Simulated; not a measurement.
# Mn3ZnN, r2SCAN0: a self-consistent calculation at fixed positions

Program: an electronic-structure code (development build), plane waves with its own PAW datasets. The cell matches entry 1009051 of the Crystallography Open Database, at 1.019 times its volume per atom.

## Input

Lengths are in Å, energies in eV and positions fractional. Keys for the starting density, mixing and convergence are left out.

```yaml
crystal:
  lattice:
    - [3.926149, 0.0, 0.0]
    - [0.0, 3.926149, 0.0]
    - [0.0, 0.0, 3.926149]
  atoms:
    - { symbol: Mn, position: [0.0, 0.5, 0.5], spin: -4.5 }
    - { symbol: Mn, position: [0.5, 0.0, 0.5], spin: 4.5 }
    - { symbol: Mn, position: [0.5, 0.5, 0.0], spin: 4.5 }
    - { symbol: Zn, position: [0.0, 0.0, 0.0] }
    - { symbol: "N", position: [0.5, 0.5, 0.5] }
kpoints:
  mp_grid: { grid: [5, 5, 5], shift: [0, 0, 0] }
magnetization:
  spin_polarized: true
scf:
  occupations: { method: fermi_dirac }
hamiltonian:
  pseudopotentials: { kind: paw }
  xc: r2scan0
basis:
  ecutwfc: 500
```

## Result

- Free energy: -15417.7546 eV per cell, -3083.5509 eV per atom (its zero depends on the PAW datasets)
- Energy extrapolated to zero smearing: -15417.7464 eV per cell
- Valence electrons: 62
- k-points at the start of the run: 18
- Spin: collinear
- Total spin moment of the cell: about 3.7 μB

Electrons near each atom are the smooth valence density's integral over a sphere (radii in Å: Mn 1.40, Zn 1.40, N 1.02). The spheres may overlap, only waves up to 11 Å⁻¹ are summed, and the values aren't ionic charges. The spin moments are the program's own, from other spheres that don't overlap.

| Atom | Electrons | Spin moment, μB |
|---|---|---|
| Mn 1 | 14.76 | -3.54 |
| Mn 2 | 14.75 | 3.53 |
| Mn 3 | 14.75 | 3.53 |
| Zn 4 | 11.51 | -0.12 |
| N 5 | 5.29 | -0.04 |

Long-wave Fourier components of the smooth valence density, as its integral over the cell times exp(-iG·r), in electrons:

| h k l | d, Å | Re | Im |
|---|---|---|---|
| 0 0 1 | 3.926 | -6.20 | 0.00 |
| 0 1 0 | 3.926 | -6.20 | 0.00 |
| 1 0 0 | 3.926 | -6.16 | 0.00 |
| 0 1 1 | 2.776 | 1.43 | 0.00 |
| 0 1 -1 | 2.776 | 1.43 | 0.00 |
| 1 0 1 | 2.776 | 1.46 | 0.00 |
| 1 0 -1 | 2.776 | 1.46 | 0.00 |
| 1 1 0 | 2.776 | 1.46 | 0.00 |
| 1 -1 0 | 2.776 | 1.46 | 0.00 |
| 1 1 1 | 2.267 | 29.8 | 0.00 |
| 1 1 -1 | 2.267 | 29.8 | 0.00 |
| 1 -1 1 | 2.267 | 29.8 | 0.00 |
| 1 -1 -1 | 2.267 | 29.8 | 0.00 |
| 0 0 2 | 1.963 | 30.6 | 0.00 |

This state isn't known to be the ground state.
